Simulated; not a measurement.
# Ba2H2Cl2, a composed functional: a self-consistent calculation at fixed positions

Program: an electronic-structure code (development build), plane waves with its own PAW datasets. The cell is disordered. It was generated, and needn't be a real material.

## Input

Lengths are in Å, energies in eV and positions fractional. Keys for the starting density, mixing and convergence are left out.

```yaml
crystal:
  lattice:
    - [5.606276, 0.21993, -0.238138]
    - [1.277912, 4.729791, -0.185918]
    - [1.221422, -0.553741, 5.438125]
  atoms:
    - { symbol: Ba, position: [0.200407, 0.04628, 0.73797] }
    - { symbol: Ba, position: [0.704309, 0.730076, 0.069202] }
    - { symbol: H, position: [0.752868, 0.217849, 0.382494] }
    - { symbol: H, position: [0.777466, 0.960272, 0.641584] }
    - { symbol: Cl, position: [0.142163, 0.821345, 0.248137] }
    - { symbol: Cl, position: [0.745971, 0.576164, 0.548893] }
kpoints:
  mp_grid: { grid: [4, 4, 4], shift: [0.5, 0.0, 0.5] }
magnetization:
  spin_polarized: false
scf:
  occupations: { method: cold, width: 0.0848 }
  lower_state_search: "off"
hamiltonian:
  pseudopotentials: { kind: paw }
  xc: { exchange: r2scan, correlation: pbesol }
basis:
  ecutwfc: 500
```

## Result

- Free energy: -14158.6670 eV per cell, -2359.7778 eV per atom (its zero depends on the PAW datasets)
- Energy extrapolated to zero smearing: -14158.6665 eV per cell
- Valence electrons: 36
- k-points at the start of the run: 32
- Spin: not polarised

Electrons near each atom are the smooth valence density's integral over a sphere (radii in Å: Ba 1.40, H 0.66, Cl 1.28). The spheres may overlap, only waves up to 11 Å⁻¹ are summed, and the values aren't ionic charges.

| Atom | Electrons |
|---|---|
| Ba 1 | 7.37 |
| Ba 2 | 7.43 |
| H 3 | 0.55 |
| H 4 | 0.60 |
| Cl 5 | 6.31 |
| Cl 6 | 6.35 |

Long-wave Fourier components of the smooth valence density, as its integral over the cell times exp(-iG·r), in electrons:

| h k l | d, Å | Re | Im |
|---|---|---|---|
| 0 0 1 | 5.466 | -1.07 | -0.06 |
| 1 0 0 | 5.244 | 3.60 | 3.49 |
| 0 1 0 | 4.635 | 3.77 | 10.7 |
| 1 0 1 | 4.244 | 0.28 | -1.52 |
| 1 1 0 | 4.199 | -1.18 | -9.68 |
| 0 1 -1 | 3.797 | -3.80 | 0.72 |
| 1 0 -1 | 3.447 | -2.16 | -0.33 |
| 1 1 1 | 3.399 | 2.86 | -1.77 |
| 0 1 1 | 3.321 | 7.38 | 4.29 |
| 1 1 -1 | 3.264 | -6.74 | 5.03 |
| 1 -1 0 | 3.027 | 5.10 | -7.85 |
| 1 -1 1 | 2.916 | 1.75 | 6.12 |
| 0 0 2 | 2.733 | -1.93 | -4.50 |
| 2 1 0 | 2.676 | 3.26 | -5.37 |

This state isn't known to be the ground state.
